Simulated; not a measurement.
# KCrS2, HSE06: a self-consistent calculation at fixed positions

Program: an electronic-structure code (development build), plane waves with its own PAW datasets. The cell is a known structure type with other elements put in, at an estimated volume. It was generated, and needn't be a real material.

## Input

Lengths are in Å, energies in eV and positions fractional. Keys for the starting density, mixing and convergence are left out.

```yaml
crystal:
  lattice:
    - [3.749854, 0.0, 0.0]
    - [-1.874927, 3.247476, 0.0]
    - [-1.874927, 1.082492, 6.806701]
  atoms:
    - { symbol: K, position: [0.5, 0.5, 0.5] }
    - { symbol: Cr, position: [0.0, 0.0, 0.0] }
    - { symbol: S, position: [0.2667, 0.7333, 0.8001] }
    - { symbol: S, position: [0.7333, 0.2667, 0.1999] }
kpoints:
  mp_grid: { grid: [3, 3, 2], shift: [0, 0, 0] }
magnetization:
  spin_polarized: false
scf:
  occupations: { method: fermi_dirac }
hamiltonian:
  pseudopotentials: { kind: paw }
  xc: hse06
basis:
  ecutwfc: 420
```

## Result

The hybrid ran on the mesh above. Its free energy and density were then corrected to a 6×6×3 mesh, by adding the change that a PBE run showed between the two meshes.

- Free energy: -6721.6036 eV per cell, -1680.4009 eV per atom (its zero depends on the PAW datasets)
- Valence electrons: 35
- k-points at the start of the run: 8
- Spin: not polarised

Electrons near each atom are the smooth valence density's integral over a sphere (radii in Å: K 1.40, Cr 1.40, S 1.32). The spheres may overlap, only waves up to 11 Å⁻¹ are summed, and the values aren't ionic charges.

| Atom | Electrons |
|---|---|
| K 1 | 7.93 |
| Cr 2 | 12.93 |
| S 3 | 5.33 |
| S 4 | 5.33 |

Long-wave Fourier components of the smooth valence density, as its integral over the cell times exp(-iG·r), in electrons:

| h k l | d, Å | Re | Im |
|---|---|---|---|
| 0 0 1 | 6.807 | 8.14 | 0.00 |
| 0 0 2 | 3.403 | 10.3 | 0.00 |
| 0 1 0 | 3.207 | 3.64 | 0.00 |
| 1 0 0 | 3.207 | 3.64 | 0.00 |
| 1 -1 -1 | 3.207 | 3.67 | 0.00 |
| 0 1 1 | 3.095 | 9.13 | 0.00 |
| 1 0 -1 | 3.095 | 9.13 | 0.00 |
| 1 -1 0 | 3.095 | 9.19 | 0.00 |
| 0 1 -1 | 2.740 | 17.4 | 0.00 |
| 1 0 1 | 2.740 | 17.4 | 0.00 |
| 1 -1 -2 | 2.740 | 17.4 | 0.00 |
| 0 1 2 | 2.542 | 2.12 | 0.00 |
| 1 0 -2 | 2.542 | 2.12 | 0.00 |
| 1 -1 1 | 2.542 | 2.23 | 0.00 |

A later search on this cell and these settings reached a state 46 meV per atom lower, so the state above isn't the ground state.
